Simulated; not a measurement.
# N2Ti2I2, a composed functional: a self-consistent calculation at fixed positions

Program: an electronic-structure code (development build), plane waves with its own PAW datasets. The cell is strained, with displaced atoms. It was generated, and needn't be a real material.

## Input

Lengths are in Å, energies in eV and positions fractional. Keys for the starting density, mixing and convergence are left out.

```yaml
crystal:
  lattice:
    - [3.867991, 0.040766, -0.019006]
    - [0.036359, 3.565646, -0.021818]
    - [-0.043187, -0.055585, 9.042666]
  atoms:
    - { symbol: "N", position: [0.999238, 0.962214, 0.966724] }
    - { symbol: "N", position: [0.521097, 0.500148, 0.038886] }
    - { symbol: Ti, position: [0.986218, 0.509378, 0.075387], spin: 1.0 }
    - { symbol: Ti, position: [0.49534, 0.048177, 0.910913], spin: 1.0 }
    - { symbol: I, position: [0.961322, 0.994114, 0.30988] }
    - { symbol: I, position: [0.457982, 0.445986, 0.67533] }
kpoints:
  mp_grid: { grid: [3, 3, 1], shift: [0, 0, 0] }
magnetization:
  spin_polarized: true
scf:
  occupations: { method: fermi_dirac }
hamiltonian:
  pseudopotentials: { kind: paw }
  xc:
    exchange: hjs_pbesol
    correlation: pbesol
    exx: { coeff: 0.195, omega: 0.271 }
basis:
  ecutwfc: 420
```

## Result

The hybrid ran on the mesh above. Its free energy and density were then corrected to a 5×5×2 mesh, by adding the change that a PBEsol run showed between the two meshes.

- Free energy: -20630.6561 eV per cell, -3438.4427 eV per atom (its zero depends on the PAW datasets)
- Valence electrons: 68
- k-points at the start of the run: 5
- Spin: collinear, with every site's spin moment under 0.01 μB

Electrons near each atom are the smooth valence density's integral over a sphere (radii in Å: N 1.02, Ti 1.40, I 1.40). The spheres may overlap, only waves up to 11 Å⁻¹ are summed, and the values aren't ionic charges.

| Atom | Electrons |
|---|---|
| N 1 | 5.01 |
| N 2 | 5.01 |
| Ti 3 | 11.74 |
| Ti 4 | 11.36 |
| I 5 | 15.17 |
| I 6 | 15.17 |

Long-wave Fourier components of the smooth valence density, as its integral over the cell times exp(-iG·r), in electrons:

| h k l | d, Å | Re | Im |
|---|---|---|---|
| 0 0 1 | 9.042 | 15.7 | 0.02 |
| 0 0 2 | 4.521 | -0.43 | -1.08 |
| 1 0 0 | 3.867 | 0.10 | 0.83 |
| 1 0 -1 | 3.568 | -4.53 | 27.9 |
| 0 1 0 | 3.565 | 0.20 | -4.46 |
| 1 0 1 | 3.543 | 7.14 | -25.1 |
| 0 1 -1 | 3.330 | -5.00 | 11.3 |
| 0 1 1 | 3.303 | 4.84 | -9.58 |
| 0 0 3 | 3.014 | 25.0 | 2.42 |
| 1 0 -2 | 2.953 | 2.60 | -4.69 |
| 1 0 2 | 2.925 | -2.93 | 5.63 |
| 0 1 -2 | 2.816 | -1.79 | -26.3 |
| 0 1 2 | 2.783 | -3.67 | 29.3 |
| 1 1 0 | 2.648 | 9.52 | 9.54 |

This state isn't known to be the ground state.
